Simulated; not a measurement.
# Se4SnCdCu2, a composed functional: a self-consistent calculation at fixed positions

Program: an electronic-structure code (development build), plane waves with its own PAW datasets. The cell matches entry 1531985 of the Crystallography Open Database, at 0.995 times its volume per atom.

## Input

Lengths are in Å, energies in eV and positions fractional. Keys for the starting density, mixing and convergence are left out.

```yaml
crystal:
  lattice:
    - [0.0, 5.823193, 0.0]
    - [5.823193, 0.0, 0.0]
    - [2.911596, 2.911596, -5.69168]
  atoms:
    - { symbol: Se, position: [0.39975, 0.39975, 0.7247] }
    - { symbol: Se, position: [0.60025, 0.12445, 0.2753] }
    - { symbol: Se, position: [0.87555, 0.87555, 0.7247] }
    - { symbol: Se, position: [0.12445, 0.60025, 0.2753] }
    - { symbol: Sn, position: [0.5, 0.5, 0.0] }
    - { symbol: Cd, position: [0.0, 0.0, 0.0] }
    - { symbol: Cu, position: [0.75, 0.25, 0.5] }
    - { symbol: Cu, position: [0.25, 0.75, 0.5] }
kpoints:
  mp_grid: { grid: [2, 2, 2], shift: [0, 0, 0] }
magnetization:
  spin_polarized: false
scf:
  occupations: { method: fermi_dirac }
hamiltonian:
  pseudopotentials: { kind: paw }
  xc:
    exchange: pbe
    correlation: pbe
    exx: [{ coeff: 0.161, omega: 0.923 }, { coeff: 0.061 }]
basis:
  ecutwfc: 420
```

## Result

The hybrid ran on the mesh above. Its free energy and density were then corrected to a 4×4×3 mesh, by adding the change that a PBE run showed between the two meshes.

- Free energy: -49414.7160 eV per cell, -6176.8395 eV per atom (its zero depends on the PAW datasets)
- Valence electrons: 136
- k-points at the start of the run: 4
- Spin: not polarised

Electrons near each atom are the smooth valence density's integral over a sphere (radii in Å: Se 1.40, Sn 1.40, Cd 1.40, Cu 1.40). The spheres may overlap, only waves up to 11 Å⁻¹ are summed, and the values aren't ionic charges.

| Atom | Electrons |
|---|---|
| Se 1 | 15.14 |
| Se 2 | 15.15 |
| Se 3 | 15.15 |
| Se 4 | 15.15 |
| Sn 5 | 12.34 |
| Cd 6 | 18.67 |
| Cu 7 | 18.59 |
| Cu 8 | 18.59 |

Long-wave Fourier components of the smooth valence density, as its integral over the cell times exp(-iG·r), in electrons:

| h k l | d, Å | Re | Im |
|---|---|---|---|
| 0 0 1 | 5.692 | -14.8 | 0.00 |
| 0 1 0 | 5.184 | 3.23 | 0.00 |
| 0 1 1 | 5.184 | 3.22 | 0.00 |
| 1 0 0 | 5.184 | 3.23 | 0.00 |
| 1 0 1 | 5.184 | 3.22 | 0.00 |
| 1 1 1 | 4.118 | -6.59 | 0.00 |
| 1 -1 0 | 4.118 | -6.59 | 0.00 |
| 1 1 0 | 3.336 | 53.6 | 45.7 |
| 1 1 2 | 3.336 | 53.6 | -45.7 |
| 1 -1 -1 | 3.336 | 53.6 | -45.7 |
| 1 -1 1 | 3.336 | 53.6 | 45.7 |
| 0 1 2 | 3.179 | 8.47 | 0.00 |
| 0 1 -1 | 3.179 | 8.47 | 0.00 |
| 1 0 -1 | 3.179 | 8.47 | 0.00 |

This state isn't known to be the ground state.
